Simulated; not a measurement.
# Na2As4In2Rb4, a composed functional: a self-consistent calculation at fixed positions

Program: an electronic-structure code (development build), plane waves with its own PAW datasets. The cell is a known structure type with other elements put in, at an estimated volume, with no exact symmetry. It was generated, and needn't be a real material.

## Input

Lengths are in Å, energies in eV and positions fractional. Keys for the starting density, mixing and convergence are left out.

```yaml
crystal:
  lattice:
    - [0.01948589, -0.01992392, 7.00564181]
    - [6.87269831, -0.0081901, 0.01945149]
    - [3.41735997, 7.79242686, -3.51554915]
  atoms:
    - { symbol: Na, position: [0.19079, 0.065908, 0.947404] }
    - { symbol: Na, position: [0.735997, 0.028701, 0.987254] }
    - { symbol: As, position: [0.587231, 0.579222, 0.241762] }
    - { symbol: As, position: [0.372244, 0.39777, 0.776957] }
    - { symbol: As, position: [0.889142, 0.819644, 0.772231] }
    - { symbol: As, position: [0.058271, 0.170937, 0.173952] }
    - { symbol: In, position: [0.760368, 0.471276, 0.024047] }
    - { symbol: In, position: [0.227748, 0.516462, 0.047055] }
    - { symbol: Rb, position: [0.8262, 0.395189, 0.634937] }
    - { symbol: Rb, position: [0.17885, 0.517627, 0.411082] }
    - { symbol: Rb, position: [0.626429, 0.0872, 0.348395] }
    - { symbol: Rb, position: [0.325131, 0.933083, 0.647216] }
kpoints:
  mp_grid: { grid: [3, 3, 3], shift: [0.5, 0.5, 0.0] }
magnetization:
  spin_polarized: false
scf:
  occupations: { method: fermi_dirac }
  lower_state_search: "off"
hamiltonian:
  pseudopotentials: { kind: paw }
  xc: { exchange: { b88: 0.84, rpbe: 0.16 }, correlation: pbe }
basis:
  ecutwfc: 420
```

## Result

- Free energy: -46792.2861 eV per cell, -3899.3572 eV per atom (its zero depends on the PAW datasets)
- Energy extrapolated to zero smearing: -46792.2836 eV per cell
- Valence electrons: 140
- k-points at the start of the run: 14
- Spin: not polarised

Electrons near each atom are the smooth valence density's integral over a sphere (radii in Å: Na 1.40, As 1.40, In 1.40, Rb 1.40). The spheres may overlap, only waves up to 11 Å⁻¹ are summed, and the values aren't ionic charges.

| Atom | Electrons |
|---|---|
| Na 1 | 8.32 |
| Na 2 | 8.31 |
| As 3 | 14.00 |
| As 4 | 13.98 |
| As 5 | 13.93 |
| As 6 | 14.14 |
| In 7 | 11.42 |
| In 8 | 11.43 |
| Rb 9 | 7.51 |
| Rb 10 | 7.52 |
| Rb 11 | 7.50 |
| Rb 12 | 7.48 |

Long-wave Fourier components of the smooth valence density, as its integral over the cell times exp(-iG·r), in electrons:

| h k l | d, Å | Re | Im |
|---|---|---|---|
| 0 0 1 | 7.786 | 30.1 | 1.21 |
| 1 0 -1 | 6.402 | 4.33 | -2.87 |
| 1 0 0 | 6.375 | 4.64 | 0.40 |
| 0 1 0 | 6.293 | -17.5 | -11.4 |
| 0 1 1 | 6.282 | -11.6 | 1.18 |
| 1 1 0 | 4.920 | 4.92 | 0.98 |
| 1 -1 -1 | 4.892 | -1.55 | 0.22 |
| 1 0 -2 | 4.182 | 9.38 | 6.69 |
| 1 1 -1 | 4.170 | 29.1 | 3.60 |
| 1 0 1 | 4.159 | 13.0 | 4.26 |
| 1 1 1 | 4.149 | -21.4 | -9.45 |
| 0 1 -1 | 4.147 | 6.33 | -14.8 |
| 1 -1 -2 | 4.147 | -38.7 | -0.75 |
| 1 -1 0 | 4.138 | 24.7 | 6.25 |

This state isn't known to be the ground state.
